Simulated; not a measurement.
# La2Ge4V2O2, r2SCAN +U: a self-consistent calculation at fixed positions

Program: an electronic-structure code (development build), plane waves with its own PAW datasets. The cell is a slab in vacuum. It was generated, and needn't be a real material.

## Input

Lengths are in Å, energies in eV and positions fractional. Keys for the starting density, mixing and convergence are left out.

```yaml
crystal:
  lattice:
    - [3.777559, 0.0, 0.0]
    - [1.587712, -9.805257, 0.0]
    - [0.0, 0.0, 20.60339019]
  atoms:
    - { symbol: La, position: [0.939302, 0.525379, 0.58010229] }
    - { symbol: La, position: [0.647718, 0.082152, 0.45858475] }
    - { symbol: Ge, position: [0.836529, 0.68923, 0.45253905] }
    - { symbol: Ge, position: [0.835752, 0.892646, 0.58744654] }
    - { symbol: Ge, position: [0.481294, 0.382069, 0.48191302] }
    - { symbol: Ge, position: [0.104588, 0.213295, 0.56150676] }
    - { symbol: V, position: [0.321642, 0.82039, 0.52497277] }
    - { symbol: V, position: [0.957871, 0.464872, 0.41255346] }
    - { symbol: O, position: [0.374185, 0.668092, 0.57911638] }
    - { symbol: O, position: [0.237213, 0.945529, 0.45886858] }
kpoints:
  mp_grid: { grid: [5, 2, 1], shift: [0.5, 0.0, 0.0] }
magnetization:
  spin_polarized: false
scf:
  occupations: { method: fermi_dirac, width: 0.1075 }
  lower_state_search: "off"
hamiltonian:
  pseudopotentials: { kind: paw }
  xc: r2scan
  hubbard:
    projectors: all-electron-ortho-atomic
    sites: [{ species: V, l: d, u_eff: 4.75 }]
efield:
  axis: 3
  dipole_correction: true
  amplitude: 0.174
basis:
  ecutwfc: 500
```

## Result

- Free energy: -36703.0063 eV per cell, -3670.3006 eV per atom (its zero depends on the PAW datasets)
- Energy extrapolated to zero smearing: -36702.9016 eV per cell
- Valence electrons: 116
- k-points at the start of the run: 6
- Spin: not polarised

Electrons near each atom are the smooth valence density's integral over a sphere (radii in Å: La 1.40, Ge 1.40, V 1.40, O 0.95). The spheres may overlap, only waves up to 11 Å⁻¹ are summed, and the values aren't ionic charges.

| Atom | Electrons |
|---|---|
| La 1 | 8.30 |
| La 2 | 8.33 |
| Ge 3 | 12.93 |
| Ge 4 | 12.95 |
| Ge 5 | 13.12 |
| Ge 6 | 12.70 |
| V 7 | 12.87 |
| V 8 | 11.94 |
| O 9 | 5.75 |
| O 10 | 5.78 |

Eigenvalues of the Hubbard occupation matrices (for one spin):

- V 7 3d: 0.14 0.20 0.22 0.41 0.79
- V 8 3d: 0.04 0.05 0.09 0.82 0.85

Long-wave Fourier components of the smooth valence density, as its integral over the cell times exp(-iG·r), in electrons:

| h k l | d, Å | Re | Im |
|---|---|---|---|
| 0 0 1 | 20.603 | -106 | 5.82 |
| 0 0 2 | 10.302 | 79.8 | -9.03 |
| 0 1 0 | 9.805 | -6.55 | 11.0 |
| 0 1 1 | 8.854 | 1.57 | -2.76 |
| 0 1 -1 | 8.854 | 8.96 | -16.7 |
| 0 1 2 | 7.102 | 3.62 | -5.42 |
| 0 1 -2 | 7.102 | -7.67 | 18.0 |
| 0 0 3 | 6.868 | -45.4 | 8.18 |
| 0 1 3 | 5.625 | -6.66 | 11.0 |
| 0 1 -3 | 5.625 | 3.23 | -14.8 |
| 0 0 4 | 5.151 | 12.3 | -3.48 |
| 0 2 0 | 4.903 | -1.19 | 13.3 |
| 0 2 1 | 4.769 | 1.00 | -18.8 |
| 0 2 -1 | 4.769 | 3.87 | -5.97 |

This state isn't known to be the ground state.
